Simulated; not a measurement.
# SrTiO3, a composed functional: a self-consistent calculation at fixed positions

Program: an electronic-structure code (development build), plane waves with its own PAW datasets. The cell is strained, with displaced atoms. It was generated, and needn't be a real material.

## Input

Lengths are in Å, energies in eV and positions fractional. Keys for the starting density, mixing and convergence are left out.

```yaml
crystal:
  lattice:
    - [4.056985, 0.054194, 0.151077]
    - [0.054194, 3.942214, 0.046691]
    - [0.151077, 0.046691, 3.88955]
  atoms:
    - { symbol: Sr, position: [0.9921, 0.009741, 0.01841], spin: 0.0 }
    - { symbol: Ti, position: [0.491457, 0.505289, 0.491777], spin: 1.0 }
    - { symbol: O, position: [0.996905, 0.493684, 0.481665], spin: 0.0 }
    - { symbol: O, position: [0.489895, 0.990722, 0.508229], spin: 0.0 }
    - { symbol: O, position: [0.501509, 0.500371, 0.979643], spin: 0.0 }
kpoints:
  mp_grid: { grid: [3, 3, 3], shift: [0, 0, 0] }
magnetization:
  spin_polarized: true
scf:
  occupations: { method: fermi_dirac }
hamiltonian:
  pseudopotentials: { kind: paw }
  xc: { preset: r2scan0, exx: 0.306 }
basis:
  ecutwfc: 500
```

## Result

The hybrid ran on the mesh above. Its free energy and density were then corrected to a 5×5×5 mesh, by adding the change that an r2SCAN run showed between the two meshes.

- Free energy: -7771.0056 eV per cell, -1554.2011 eV per atom (its zero depends on the PAW datasets)
- Valence electrons: 40
- k-points at the start of the run: 14
- Spin: collinear, with every site's spin moment under 0.01 μB

Electrons near each atom are the smooth valence density's integral over a sphere (radii in Å: Sr 1.40, Ti 1.40, O 0.95). The spheres may overlap, only waves up to 11 Å⁻¹ are summed, and the values aren't ionic charges.

| Atom | Electrons |
|---|---|
| Sr 1 | 8.00 |
| Ti 2 | 11.70 |
| O 3 | 5.76 |
| O 4 | 5.79 |
| O 5 | 5.80 |

Long-wave Fourier components of the smooth valence density, as its integral over the cell times exp(-iG·r), in electrons:

| h k l | d, Å | Re | Im |
|---|---|---|---|
| 1 0 0 | 4.047 | -7.59 | -0.34 |
| 0 1 0 | 3.940 | -7.59 | 0.02 |
| 0 0 1 | 3.881 | -7.59 | -0.79 |
| 1 0 1 | 2.913 | 6.83 | -0.67 |
| 1 1 0 | 2.860 | 6.71 | -0.78 |
| 0 1 1 | 2.796 | 6.42 | -0.55 |
| 1 -1 0 | 2.788 | 6.43 | 1.09 |
| 0 1 -1 | 2.735 | 6.35 | -0.57 |
| 1 0 -1 | 2.701 | 6.22 | 2.17 |
| 1 1 1 | 2.383 | 8.90 | 0.55 |
| 1 -1 1 | 2.304 | 8.58 | -0.17 |
| 1 1 -1 | 2.229 | 8.03 | 0.39 |
| 1 -1 -1 | 2.226 | 7.97 | -0.30 |
| 2 0 0 | 2.023 | 16.4 | 1.20 |

This state isn't known to be the ground state. A hybrid can settle in a wrong state on a partly filled d or f shell, so these values are doubtful.
